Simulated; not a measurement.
# Rh4Bi4, LDA: a self-consistent calculation at fixed positions

Program: an electronic-structure code (development build), plane waves with its own PAW datasets. The cell is strained, with displaced atoms. It was generated, and needn't be a real material.

## Input

Lengths are in Å, energies in eV and positions fractional. Keys for the starting density, mixing and convergence are left out.

```yaml
crystal:
  lattice:
    - [4.087472, 0.024178, -5.647628]
    - [-2.00137, 3.451053, 0.01549]
    - [3.945853, -0.008101, 5.545246]
  atoms:
    - { symbol: Rh, position: [0.002089, 0.014553, 0.008297] }
    - { symbol: Rh, position: [0.493455, 0.990011, 0.497712] }
    - { symbol: Rh, position: [0.248018, 0.997134, 0.754741] }
    - { symbol: Rh, position: [0.747422, 0.996517, 0.253214] }
    - { symbol: Bi, position: [0.033471, 0.679601, 0.289949] }
    - { symbol: Bi, position: [0.537418, 0.65816, 0.789074] }
    - { symbol: Bi, position: [0.46351, 0.336324, 0.213317] }
    - { symbol: Bi, position: [0.95285, 0.324784, 0.709189] }
kpoints:
  mp_grid: { grid: [3, 5, 3], shift: [0.5, 0.0, 0.5] }
magnetization:
  spin_polarized: false
scf:
  occupations: { method: fermi_dirac }
  lower_state_search: "off"
hamiltonian:
  pseudopotentials: { kind: paw }
  xc: lda
basis:
  ecutwfc: 420
```

## Result

- Free energy: -73459.2670 eV per cell, -9182.4084 eV per atom (its zero depends on the PAW datasets)
- Energy extrapolated to zero smearing: -73459.1839 eV per cell
- Valence electrons: 128
- k-points at the start of the run: 23
- Spin: not polarised

Electrons near each atom are the smooth valence density's integral over a sphere (radii in Å: Rh 1.40, Bi 1.40). The spheres may overlap, only waves up to 11 Å⁻¹ are summed, and the values aren't ionic charges.

| Atom | Electrons |
|---|---|
| Rh 1 | 16.52 |
| Rh 2 | 16.54 |
| Rh 3 | 16.51 |
| Rh 4 | 16.56 |
| Bi 5 | 13.09 |
| Bi 6 | 13.06 |
| Bi 7 | 13.10 |
| Bi 8 | 13.07 |

Long-wave Fourier components of the smooth valence density, as its integral over the cell times exp(-iG·r), in electrons:

| h k l | d, Å | Re | Im |
|---|---|---|---|
| 1 0 0 | 5.974 | -0.19 | 0.28 |
| 0 0 1 | 5.843 | -0.25 | -1.06 |
| 1 0 -1 | 5.595 | -0.14 | -0.19 |
| 1 -1 0 | 3.767 | 1.15 | 0.27 |
| 0 1 -1 | 3.749 | -1.09 | -0.52 |
| 1 0 1 | 3.478 | 30.8 | -0.70 |
| 1 -1 1 | 3.466 | 28.2 | -0.87 |
| 0 1 0 | 3.455 | 30.1 | 0.08 |
| 2 0 -1 | 3.322 | 0.43 | -0.12 |
| 1 0 -2 | 3.254 | -0.17 | 0.46 |
| 2 0 0 | 2.987 | 27.6 | 1.08 |
| 2 -1 0 | 2.972 | -26.0 | -0.24 |
| 1 1 -1 | 2.947 | -26.9 | -1.52 |
| 1 -1 -1 | 2.932 | 26.7 | 1.17 |

This state isn't known to be the ground state.
